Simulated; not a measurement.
# K2Ge2Li2, PBE: a self-consistent calculation at fixed positions

Program: an electronic-structure code (development build), plane waves with its own PAW datasets. The cell is a known structure type with other elements put in, then strained and with its atoms displaced. It was generated, and needn't be a real material.

## Input

Lengths are in Å, energies in eV and positions fractional. Keys for the starting density, mixing and convergence are left out.

```yaml
crystal:
  lattice:
    - [-2.275775, 3.742531, 3.91649]
    - [4.611461, 0.027631, 0.008622]
    - [2.321003, 3.753679, -3.900648]
  atoms:
    - { symbol: K, position: [0.62339, 0.578027, 0.450813] }
    - { symbol: K, position: [0.225745, 0.700938, 0.792224] }
    - { symbol: Ge, position: [0.637122, 0.306896, 0.999412] }
    - { symbol: Ge, position: [0.050726, 0.331942, 0.387391] }
    - { symbol: Li, position: [0.236724, 0.011254, 0.177051] }
    - { symbol: Li, position: [0.830168, 0.046717, 0.812395] }
kpoints:
  mp_grid: { grid: [4, 5, 4], shift: [0.5, 0.5, 0.5] }
magnetization:
  spin_polarized: false
scf:
  occupations: { method: fermi_dirac }
  lower_state_search: "off"
hamiltonian:
  pseudopotentials: { kind: paw }
  xc: pbe
basis:
  ecutwfc: 420
```

## Result

- Free energy: -12074.1434 eV per cell, -2012.3572 eV per atom (its zero depends on the PAW datasets)
- Energy extrapolated to zero smearing: -12074.0866 eV per cell
- Valence electrons: 52
- k-points at the start of the run: 40
- Spin: not polarised

Electrons near each atom are the smooth valence density's integral over a sphere (radii in Å: K 1.40, Ge 1.40, Li 1.40). The spheres may overlap, only waves up to 11 Å⁻¹ are summed, and the values aren't ionic charges.

| Atom | Electrons |
|---|---|
| K 1 | 7.95 |
| K 2 | 7.90 |
| Ge 3 | 12.78 |
| Ge 4 | 12.73 |
| Li 5 | 2.74 |
| Li 6 | 2.71 |

Long-wave Fourier components of the smooth valence density, as its integral over the cell times exp(-iG·r), in electrons:

| h k l | d, Å | Re | Im |
|---|---|---|---|
| 1 0 0 | 5.425 | 0.99 | 3.19 |
| 0 0 1 | 5.402 | 0.00 | -3.22 |
| 0 1 0 | 3.979 | -12.6 | -12.1 |
| 1 -1 -1 | 3.966 | -12.6 | -10.0 |
| 0 1 1 | 3.949 | -3.92 | -1.23 |
| 1 0 -1 | 3.913 | -11.6 | 8.91 |
| 1 -1 0 | 3.907 | -6.91 | 0.35 |
| 1 0 1 | 3.748 | -9.14 | 1.35 |
| 1 1 0 | 2.787 | 8.75 | -5.85 |
| 1 -1 -2 | 2.772 | 13.5 | -6.88 |
| 0 1 -1 | 2.766 | 13.5 | -6.45 |
| 2 -1 -1 | 2.763 | 7.78 | -7.72 |
| 1 1 1 | 2.745 | 3.92 | 21.5 |
| 0 1 2 | 2.735 | -3.60 | -19.1 |

This state isn't known to be the ground state.
